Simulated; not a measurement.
# Yb2B2O6, PBE: a self-consistent calculation at fixed positions

Program: an electronic-structure code (development build), plane waves with its own PAW datasets. The cell is strained, with displaced atoms. It was generated, and needn't be a real material.

## Input

Lengths are in Å, energies in eV and positions fractional. Keys for the starting density, mixing and convergence are left out.

```yaml
crystal:
  lattice:
    - [2.508832, 4.433919, 0.073757]
    - [-2.432957, 4.390113, 0.011812]
    - [0.043123, -2.88678, 5.279454]
  atoms:
    - { symbol: Yb, position: [0.974975, 0.015998, 0.99574] }
    - { symbol: Yb, position: [0.497286, 0.518662, 0.486587] }
    - { symbol: B, position: [0.259533, 0.231189, 0.749309] }
    - { symbol: B, position: [0.762012, 0.741214, 0.251258] }
    - { symbol: O, position: [0.513382, 0.255928, 0.758012] }
    - { symbol: O, position: [0.97138, 0.502791, 0.744576] }
    - { symbol: O, position: [0.268551, 0.997954, 0.76072] }
    - { symbol: O, position: [0.491289, 0.71629, 0.244025] }
    - { symbol: O, position: [0.037578, 0.449215, 0.231206] }
    - { symbol: O, position: [0.726998, 0.052402, 0.23865] }
kpoints:
  mp_grid: { grid: [4, 5, 4], shift: [0.5, 0.5, 0.0] }
magnetization:
  spin_polarized: false
scf:
  occupations: { method: fermi_dirac }
  lower_state_search: "off"
hamiltonian:
  pseudopotentials: { kind: paw }
  xc: pbe
basis:
  ecutwfc: 420
```

## Result

- Free energy: -31317.1677 eV per cell, -3131.7168 eV per atom (its zero depends on the PAW datasets)
- Energy extrapolated to zero smearing: -31316.9063 eV per cell
- Valence electrons: 90
- k-points at the start of the run: 40
- Spin: not polarised

Electrons near each atom are the smooth valence density's integral over a sphere (radii in Å: Yb 1.40, B 1.15, O 0.95). The spheres may overlap, only waves up to 11 Å⁻¹ are summed, and the values aren't ionic charges.

| Atom | Electrons |
|---|---|
| Yb 1 | 22.10 |
| Yb 2 | 22.19 |
| B 3 | 6.53 |
| B 4 | 4.53 |
| O 5 | 5.91 |
| O 6 | 5.85 |
| O 7 | 6.09 |
| O 8 | 5.86 |
| O 9 | 5.87 |
| O 10 | 5.81 |

Long-wave Fourier components of the smooth valence density, as the integral over the cell of the density times exp(-iG·r), in electrons:

| h k l | d, Å | Re | Im |
|---|---|---|---|
| 0 0 1 | 5.306 | 1.78 | -1.08 |
| 1 1 -1 | 4.229 | -0.64 | 6.49 |
| 1 0 0 | 4.223 | -1.83 | 2.49 |
| 0 1 0 | 4.120 | -1.20 | -3.06 |
| 1 1 0 | 3.890 | 25.9 | -2.07 |
| 0 1 -1 | 3.788 | 26.6 | -7.53 |
| 1 0 -1 | 3.762 | 25.9 | 0.98 |
| 1 0 1 | 2.981 | 40.9 | 4.54 |
| 1 1 -2 | 2.926 | 40.2 | -4.25 |
| 0 1 1 | 2.896 | 40.2 | -1.03 |
| 0 0 2 | 2.653 | 3.33 | 2.19 |
| 1 1 1 | 2.606 | 0.20 | -0.23 |
| 0 1 -2 | 2.569 | 1.10 | 3.20 |
| 2 1 -1 | 2.546 | 20.6 | -0.26 |

This state isn't known to be the ground state.
